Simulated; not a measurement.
# Pd4, r2SCAN: a self-consistent calculation at fixed positions

Program: an electronic-structure code (development build), plane waves with its own PAW datasets. The cell is a known structure type with other elements put in, then strained and with its atoms displaced. It was generated, and needn't be a real material.

## Input

Lengths are in Å, energies in eV and positions fractional. Keys for the starting density, mixing and convergence are left out.

```yaml
crystal:
  lattice:
    - [6.526351, -0.017806, 0.148665]
    - [-0.017806, 6.855041, -0.023294]
    - [0.148665, -0.023294, 6.59644]
  atoms:
    - { symbol: Pd, position: [0.999368, 0.014671, 0.007843] }
    - { symbol: Pd, position: [0.516043, 0.995424, 0.507754] }
    - { symbol: Pd, position: [0.526375, 0.471809, 0.987706] }
    - { symbol: Pd, position: [0.000998, 0.510338, 0.521947] }
kpoints:
  mp_grid: { grid: [3, 3, 3], shift: [0.5, 0.0, 0.0] }
magnetization:
  spin_polarized: false
scf:
  occupations: { method: fermi_dirac }
  lower_state_search: "off"
hamiltonian:
  pseudopotentials: { kind: paw }
  xc: r2scan
basis:
  ecutwfc: 500
```

## Result

- Free energy: -27928.3094 eV per cell, -6982.0774 eV per atom (its zero depends on the PAW datasets)
- Energy extrapolated to zero smearing: -27928.0870 eV per cell
- Valence electrons: 72
- k-points at the start of the run: 14
- Spin: not polarised

Electrons near each atom are the smooth valence density's integral over a sphere (radii in Å: Pd 1.40). The spheres may overlap, only waves up to 11 Å⁻¹ are summed, and the values aren't ionic charges.

| Atom | Electrons |
|---|---|
| Pd 1 | 16.90 |
| Pd 2 | 16.90 |
| Pd 3 | 16.89 |
| Pd 4 | 16.90 |

Long-wave Fourier components of the smooth valence density, as its integral over the cell times exp(-iG·r), in electrons:

| h k l | d, Å | Re | Im |
|---|---|---|---|
| 0 1 0 | 6.855 | 0.22 | -2.89 |
| 0 0 1 | 6.591 | 0.11 | 3.52 |
| 1 0 0 | 6.521 | 0.31 | 4.32 |
| 0 1 -1 | 4.767 | 0.07 | -2.21 |
| 1 0 1 | 4.744 | 0.03 | 0.57 |
| 1 -1 0 | 4.737 | -0.80 | -2.55 |
| 0 1 1 | 4.735 | 0.03 | -8.62 |
| 1 1 0 | 4.713 | 0.02 | 0.99 |
| 1 0 -1 | 4.534 | 0.52 | 1.63 |
| 1 -1 1 | 3.917 | 54.6 | -6.54 |
| 1 1 1 | 3.886 | 54.6 | -5.19 |
| 1 1 -1 | 3.784 | 54.3 | -0.83 |
| 1 -1 -1 | 3.780 | 52.8 | -2.02 |
| 0 2 0 | 3.427 | 50.4 | 1.18 |

This state isn't known to be the ground state.
